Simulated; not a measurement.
# Sb2Be2Na2, r2SCAN: a self-consistent calculation at fixed positions

Program: an electronic-structure code (development build), plane waves with its own PAW datasets. The cell is disordered. It was generated, and needn't be a real material.

## Input

Lengths are in Å, energies in eV and positions fractional. Keys for the starting density, mixing and convergence are left out.

```yaml
crystal:
  lattice:
    - [4.132451, -0.474914, 0.006102]
    - [0.070808, 5.540562, -0.395585]
    - [0.490144, 0.66813, 6.372172]
  atoms:
    - { symbol: Sb, position: [0.774497, 0.05895, 0.465392] }
    - { symbol: Sb, position: [0.444042, 0.393929, 0.226076] }
    - { symbol: Be, position: [0.59766, 0.007377, 0.861566] }
    - { symbol: Be, position: [0.847562, 0.589918, 0.492316] }
    - { symbol: Na, position: [0.16292, 0.344416, 0.791232] }
    - { symbol: Na, position: [0.039258, 0.796717, 0.089534] }
kpoints:
  mp_grid: { grid: [4, 3, 3], shift: [0.0, 0.0, 0.0] }
magnetization:
  spin_polarized: false
scf:
  occupations: { method: fermi_dirac, width: 0.012 }
  lower_state_search: "off"
hamiltonian:
  pseudopotentials: { kind: paw }
  xc: r2scan
basis:
  ecutwfc: 500
```

## Result

- Free energy: -16158.4968 eV per cell, -2693.0828 eV per atom (its zero depends on the PAW datasets)
- Energy extrapolated to zero smearing: -16158.4961 eV per cell
- Valence electrons: 52
- k-points at the start of the run: 19
- Spin: not polarised

Electrons near each atom are the smooth valence density's integral over a sphere (radii in Å: Sb 1.40, Be 1.31, Na 1.40). The spheres may overlap, only waves up to 11 Å⁻¹ are summed, and the values aren't ionic charges.

| Atom | Electrons |
|---|---|
| Sb 1 | 13.07 |
| Sb 2 | 13.06 |
| Be 3 | 1.34 |
| Be 4 | 1.36 |
| Na 5 | 8.31 |
| Na 6 | 8.36 |

Long-wave Fourier components of the smooth valence density, as the integral over the cell of the density times exp(-iG·r), in electrons:

| h k l | d, Å | Re | Im |
|---|---|---|---|
| 0 0 1 | 6.407 | -2.33 | -11.2 |
| 0 1 0 | 5.522 | -0.07 | -10.6 |
| 0 1 1 | 4.270 | -7.15 | 8.97 |
| 1 0 0 | 4.128 | 2.13 | 0.28 |
| 0 1 -1 | 4.100 | -11.3 | 4.70 |
| 1 0 1 | 3.585 | 6.28 | -5.13 |
| 1 -1 0 | 3.485 | 10.0 | 5.68 |
| 1 0 -1 | 3.366 | -0.30 | -21.2 |
| 0 0 2 | 3.203 | -3.00 | -1.12 |
| 1 1 0 | 3.153 | 5.24 | 22.0 |
| 1 -1 1 | 3.104 | -6.59 | -18.6 |
| 1 -1 -1 | 3.020 | 14.4 | -6.62 |
| 1 1 1 | 2.919 | 9.16 | -14.8 |
| 0 1 2 | 2.821 | 24.9 | 11.7 |

This state isn't known to be the ground state.
